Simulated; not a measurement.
# S9, a composed functional: a self-consistent calculation at fixed positions

Program: an electronic-structure code (development build), plane waves with its own PAW datasets. The cell matches entry 9014401 of the Crystallography Open Database, at 1.025 times its volume per atom.

## Input

Lengths are in Å, energies in eV and positions fractional. Keys for the starting density, mixing and convergence are left out.

```yaml
crystal:
  lattice:
    - [7.14763066, 0.0, 0.0]
    - [-3.57381533, 6.19002942, 0.0]
    - [0.0, 0.0, 4.33753518]
  atoms:
    - { symbol: S, position: [0.7727, 0.3067, 0.6105] }
    - { symbol: S, position: [0.6933, 0.466, 0.27717] }
    - { symbol: S, position: [0.534, 0.2273, 0.94383] }
    - { symbol: S, position: [0.3067, 0.7727, 0.3895] }
    - { symbol: S, position: [0.466, 0.6933, 0.72283] }
    - { symbol: S, position: [0.2273, 0.534, 0.05617] }
    - { symbol: S, position: [0.8755, 0.0, 0.16667] }
    - { symbol: S, position: [0.0, 0.8755, 0.83334] }
    - { symbol: S, position: [0.1245, 0.1245, 0.5] }
kpoints:
  mp_grid: { grid: [3, 3, 4], shift: [0.0, 0.0, 0.5] }
magnetization:
  spin_polarized: false
scf:
  occupations: { method: fermi_dirac }
  lower_state_search: "off"
hamiltonian:
  pseudopotentials: { kind: paw }
  xc: { exchange: pbe, correlation: none }
basis:
  ecutwfc: 420
```

## Result

- Free energy: -7962.2624 eV per cell, -884.6958 eV per atom (its zero depends on the PAW datasets)
- Energy extrapolated to zero smearing: -7962.2623 eV per cell
- Valence electrons: 54
- k-points at the start of the run: 8
- Spin: not polarised

Electrons near each atom are the smooth valence density's integral over a sphere (radii in Å: S 1.32). The spheres may overlap, only waves up to 11 Å⁻¹ are summed, and the values aren't ionic charges.

| Atom | Electrons |
|---|---|
| S 1 | 5.46 |
| S 2 | 5.46 |
| S 3 | 5.46 |
| S 4 | 5.46 |
| S 5 | 5.46 |
| S 6 | 5.46 |
| S 7 | 5.41 |
| S 8 | 5.41 |
| S 9 | 5.41 |

Long-wave Fourier components of the smooth valence density, as its integral over the cell times exp(-iG·r), in electrons:

| h k l | d, Å | Re | Im |
|---|---|---|---|
| 0 1 0 | 6.190 | 0.22 | 0.00 |
| 1 0 0 | 6.190 | 0.22 | 0.00 |
| 1 -1 0 | 6.190 | 0.22 | 0.00 |
| 1 1 0 | 3.574 | 14.2 | -0.69 |
| 1 -2 0 | 3.574 | 14.2 | -0.69 |
| 2 -1 0 | 3.574 | 14.2 | 0.69 |
| 0 1 1 | 3.552 | -1.04 | 1.81 |
| 0 1 -1 | 3.552 | -0.45 | -0.79 |
| 1 0 1 | 3.552 | -0.45 | -0.79 |
| 1 0 -1 | 3.552 | -1.04 | 1.81 |
| 1 -1 1 | 3.552 | 2.09 | 0.00 |
| 1 -1 -1 | 3.552 | 0.91 | 0.00 |
| 0 2 0 | 3.095 | -1.47 | 0.00 |
| 2 0 0 | 3.095 | -1.47 | 0.00 |

This state isn't known to be the ground state.
